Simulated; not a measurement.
# La2Os3BrBe4, PBEsol: a self-consistent calculation at fixed positions

Program: an electronic-structure code (development build), plane waves with its own PAW datasets. The cell is a crystal's, with a point defect. It was generated, and needn't be a real material.

## Input

Lengths are in Å, energies in eV and positions fractional. Keys for the starting density, mixing and convergence are left out.

```yaml
crystal:
  lattice:
    - [0.006697, 4.251961, -0.040707]
    - [0.659055, -2.178033, 5.549339]
    - [6.908958, -2.115074, 0.005363]
  atoms:
    - { symbol: La, position: [0.077327, 0.443954, 0.259052] }
    - { symbol: La, position: [0.387564, 0.544903, 0.771297] }
    - { symbol: Os, position: [0.855875, 0.888632, 0.414657] }
    - { symbol: Os, position: [0.607734, 0.147874, 0.595713] }
    - { symbol: Br, position: [0.494247, 0.076294, 0.880275] }
    - { symbol: Be, position: [0.555914, 0.957855, 0.112207] }
    - { symbol: Os, position: [0.982749, 0.993782, 0.011275] }
    - { symbol: Be, position: [0.730466, 0.4939, 0.525001] }
    - { symbol: Be, position: [0.386052, 0.997814, 0.29944] }
    - { symbol: Be, position: [0.056625, 0.018197, 0.691131] }
kpoints:
  mp_grid: { grid: [5, 3, 3], shift: [0.5, 0.0, 0.0] }
magnetization:
  spin_polarized: false
scf:
  occupations: { method: cold, width: 0.0147 }
  lower_state_search: "off"
hamiltonian:
  pseudopotentials: { kind: paw }
  xc: pbesol
basis:
  ecutwfc: 420
```

## Result

- Free energy: -49166.3673 eV per cell, -4916.6367 eV per atom (its zero depends on the PAW datasets)
- Energy extrapolated to zero smearing: -49166.3672 eV per cell
- Valence electrons: 85
- k-points at the start of the run: 23
- Spin: not polarised

Electrons near each atom are the smooth valence density's integral over a sphere (radii in Å: La 1.40, Os 1.40, Br 1.40, Be 1.31). The spheres may overlap, only waves up to 11 Å⁻¹ are summed, and the values aren't ionic charges.

| Atom | Electrons |
|---|---|
| La 1 | 8.22 |
| La 2 | 8.28 |
| Os 3 | 15.00 |
| Os 4 | 15.42 |
| Br 5 | 7.62 |
| Be 6 | 3.98 |
| Os 7 | 15.34 |
| Be 8 | 3.00 |
| Be 9 | 2.77 |
| Be 10 | 3.24 |

Long-wave Fourier components of the smooth valence density, as its integral over the cell times exp(-iG·r), in electrons:

| h k l | d, Å | Re | Im |
|---|---|---|---|
| 0 0 1 | 6.865 | -6.55 | 2.77 |
| 0 1 0 | 5.530 | 24.4 | -4.30 |
| 0 1 1 | 4.575 | 9.43 | 1.06 |
| 0 1 -1 | 4.080 | -5.32 | 1.02 |
| 1 -1 -1 | 3.874 | 4.30 | 7.61 |
| 1 0 0 | 3.838 | 5.30 | 11.1 |
| 1 -1 0 | 3.797 | 6.82 | 5.98 |
| 1 0 -1 | 3.744 | 6.55 | 5.71 |
| 0 0 2 | 3.433 | 9.10 | 1.86 |
| 0 1 2 | 3.082 | 10.2 | 0.91 |
| 1 -1 -2 | 3.066 | 14.0 | -18.7 |
| 1 0 1 | 3.059 | 8.30 | -25.5 |
| 1 -1 1 | 2.955 | 9.88 | -4.10 |
| 1 0 -2 | 2.921 | 7.26 | 4.63 |

This state isn't known to be the ground state.
